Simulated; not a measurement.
# CeIn5Co, PBE +U: a self-consistent calculation at fixed positions

Program: an electronic-structure code (development build), plane waves with its own PAW datasets. The cell is strained, with displaced atoms. It was generated, and needn't be a real material.

## Input

Lengths are in Å, energies in eV and positions fractional. Keys for the starting density, mixing and convergence are left out.

```yaml
crystal:
  lattice:
    - [4.506363, 0.087342, 0.080632]
    - [0.087342, 4.669629, -0.067461]
    - [0.132138, -0.110553, 7.457543]
  atoms:
    - { symbol: Ce, position: [0.977017, 0.935626, 0.02114] }
    - { symbol: In, position: [0.0426, 0.484622, 0.314919] }
    - { symbol: In, position: [0.536225, 0.975286, 0.255397] }
    - { symbol: In, position: [0.965013, 0.509728, 0.654184] }
    - { symbol: In, position: [0.498822, 0.017868, 0.657924] }
    - { symbol: Co, position: [0.984728, 0.99802, 0.523199] }
    - { symbol: In, position: [0.450338, 0.44648, 0.016779] }
kpoints:
  mp_grid: { grid: [4, 4, 3], shift: [0.5, 0.5, 0.0] }
magnetization:
  spin_polarized: false
scf:
  occupations: { method: gaussian, width: 0.0646 }
hamiltonian:
  pseudopotentials: { kind: paw }
  xc: pbe
  hubbard:
    projectors: all-electron-ortho-atomic
    sites:
      - { species: Ce, l: f, u_eff: 6.38 }
      - { species: Co, l: d, u_eff: 1.42 }
basis:
  ecutwfc: 420
```

## Result

- Free energy: -39686.7707 eV per cell, -5669.5387 eV per atom (its zero depends on the PAW datasets)
- Energy extrapolated to zero smearing: -39686.7617 eV per cell
- Valence electrons: 94
- k-points at the start of the run: 24
- Spin: not polarised

Electrons near each atom are the smooth valence density's integral over a sphere (radii in Å: Ce 1.40, In 1.40, Co 1.39). The spheres may overlap, only waves up to 11 Å⁻¹ are summed, and the values aren't ionic charges.

| Atom | Electrons |
|---|---|
| Ce 1 | 9.47 |
| In 2 | 11.63 |
| In 3 | 11.71 |
| In 4 | 11.66 |
| In 5 | 11.60 |
| Co 6 | 16.85 |
| In 7 | 11.59 |

Eigenvalues of the Hubbard occupation matrices (for one spin):

- Ce 1 4f: 0.00 0.01 0.01 0.01 0.01 0.01 0.40
- Co 6 3d: 0.76 0.79 0.80 0.85 0.87

Long-wave Fourier components of the smooth valence density, as its integral over the cell times exp(-iG·r), in electrons:

| h k l | d, Å | Re | Im |
|---|---|---|---|
| 0 0 1 | 7.452 | -12.4 | -3.21 |
| 0 1 0 | 4.665 | 12.5 | 0.01 |
| 1 0 0 | 4.502 | 12.5 | 1.20 |
| 0 1 -1 | 4.009 | -14.3 | -1.60 |
| 1 0 1 | 3.917 | -21.7 | -0.80 |
| 0 1 1 | 3.901 | -12.2 | 1.51 |
| 1 0 -1 | 3.792 | -17.4 | -5.99 |
| 0 0 2 | 3.726 | 6.31 | -17.0 |
| 1 1 0 | 3.304 | -8.29 | 10.7 |
| 1 -1 0 | 3.178 | -4.67 | 2.32 |
| 1 1 1 | 3.027 | 11.6 | 7.94 |
| 1 1 -1 | 3.015 | 6.17 | 2.63 |
| 1 -1 1 | 2.974 | 17.8 | -0.15 |
| 0 1 -2 | 2.955 | 6.26 | 6.94 |

This state isn't known to be the ground state.
